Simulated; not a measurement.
# NaO3Fe2, r2SCAN +U with spin-orbit coupling: a self-consistent calculation at fixed positions

Program: an electronic-structure code (development build), plane waves with its own PAW datasets. The cell matches entry 1529899 of the Crystallography Open Database, at 1.002 times its volume per atom.

## Input

Lengths are in Å, energies in eV and positions fractional. Keys for the starting density, mixing and convergence are left out.

```yaml
crystal:
  lattice:
    - [3.049169, 0.0, 0.0]
    - [-1.524584, 2.640658, 0.0]
    - [0.0, 0.0, 7.783536]
  atoms:
    - { symbol: Na, position: [0.0, 0.0, 0.5] }
    - { symbol: O, position: [0.33333, 0.66667, 0.665] }
    - { symbol: O, position: [0.66667, 0.33333, 0.335] }
    - { symbol: O, position: [0.0, 0.0, 0.0] }
    - { symbol: Fe, position: [0.33333, 0.66667, 0.1647], spin: 4, spin_axis: [1.0, 0.0, 0.0] }
    - { symbol: Fe, position: [0.66667, 0.33333, 0.8353], spin: 4, spin_axis: [1.0, 0.0, 0.0] }
kpoints:
  mp_grid: { grid: [7, 7, 3], shift: [0.0, 0.0, 0.5] }
magnetization:
  noncollinear: true
  spin_orbit: true
scf:
  occupations: { method: cold, width: 0.0263 }
hamiltonian:
  pseudopotentials: { kind: paw_fr }
  xc: r2scan
  hubbard:
    projectors: all-electron-ortho-atomic
    sites: [{ species: Fe, l: d, u_eff: 1.75 }]
basis:
  ecutwfc: 500
```

## Result

- Free energy: -12162.5456 eV per cell, -2027.0909 eV per atom (its zero depends on the PAW datasets)
- Energy extrapolated to zero smearing: -12162.5455 eV per cell
- Valence electrons: 59
- k-points at the start of the run: 147 (the crystal's symmetry wasn't imposed)
- Spin: spinor wavefunctions
- Total spin moment of the cell: about (9.0, 0.0, 0.0) μB

Electrons near each atom are the smooth valence density's integral over a sphere (radii in Å: Na 1.40, O 0.95, Fe 1.40). The spheres may overlap, only waves up to 11 Å⁻¹ are summed, and the values aren't ionic charges. The spin moments are the program's own, under a smooth weight round each atom that overlaps its neighbours', so an atom can show some of a neighbour's spin and they needn't add up to the total.

| Atom | Electrons | Spin moment (x, y, z), μB |
|---|---|---|
| Na 1 | 8.94 | 0.05, 0.00, 0.00 |
| O 2 | 5.65 | 0.51, 0.00, 0.00 |
| O 3 | 5.65 | 0.52, 0.00, 0.00 |
| O 4 | 5.74 | 0.67, 0.00, 0.00 |
| Fe 5 | 15.19 | 3.79, 0.00, 0.00 |
| Fe 6 | 15.20 | 3.76, 0.00, 0.00 |

Eigenvalues of the Hubbard occupation matrices (spin and orbital together):

- Fe 5 3d: 0.09 0.10 0.18 0.22 0.48 1.00 1.00 1.00 1.00 1.00
- Fe 6 3d: 0.08 0.10 0.18 0.21 0.52 1.00 1.00 1.00 1.00 1.00

Long-wave Fourier components of the smooth valence density, as its integral over the cell times exp(-iG·r), in electrons:

| h k l | d, Å | Re | Im |
|---|---|---|---|
| 0 0 1 | 7.784 | 6.56 | 0.01 |
| 0 0 2 | 3.892 | -4.64 | 0.00 |
| 1 0 0 | 2.641 | -4.12 | 0.03 |
| 0 1 0 | 2.641 | -4.10 | 0.02 |
| 1 -1 0 | 2.641 | -4.12 | -0.03 |
| 0 0 3 | 2.595 | -14.6 | 0.00 |
| 1 0 1 | 2.501 | -14.5 | 0.00 |
| 1 0 -1 | 2.501 | 3.71 | 0.05 |
| 0 1 1 | 2.501 | 3.72 | 0.05 |
| 0 1 -1 | 2.501 | -14.5 | 0.00 |
| 1 -1 1 | 2.501 | 3.71 | -0.05 |
| 1 -1 -1 | 2.501 | -14.5 | 0.00 |
| 1 0 2 | 2.185 | -3.90 | -0.01 |
| 1 0 -2 | 2.185 | 34.0 | 0.00 |

This state isn't known to be the ground state.
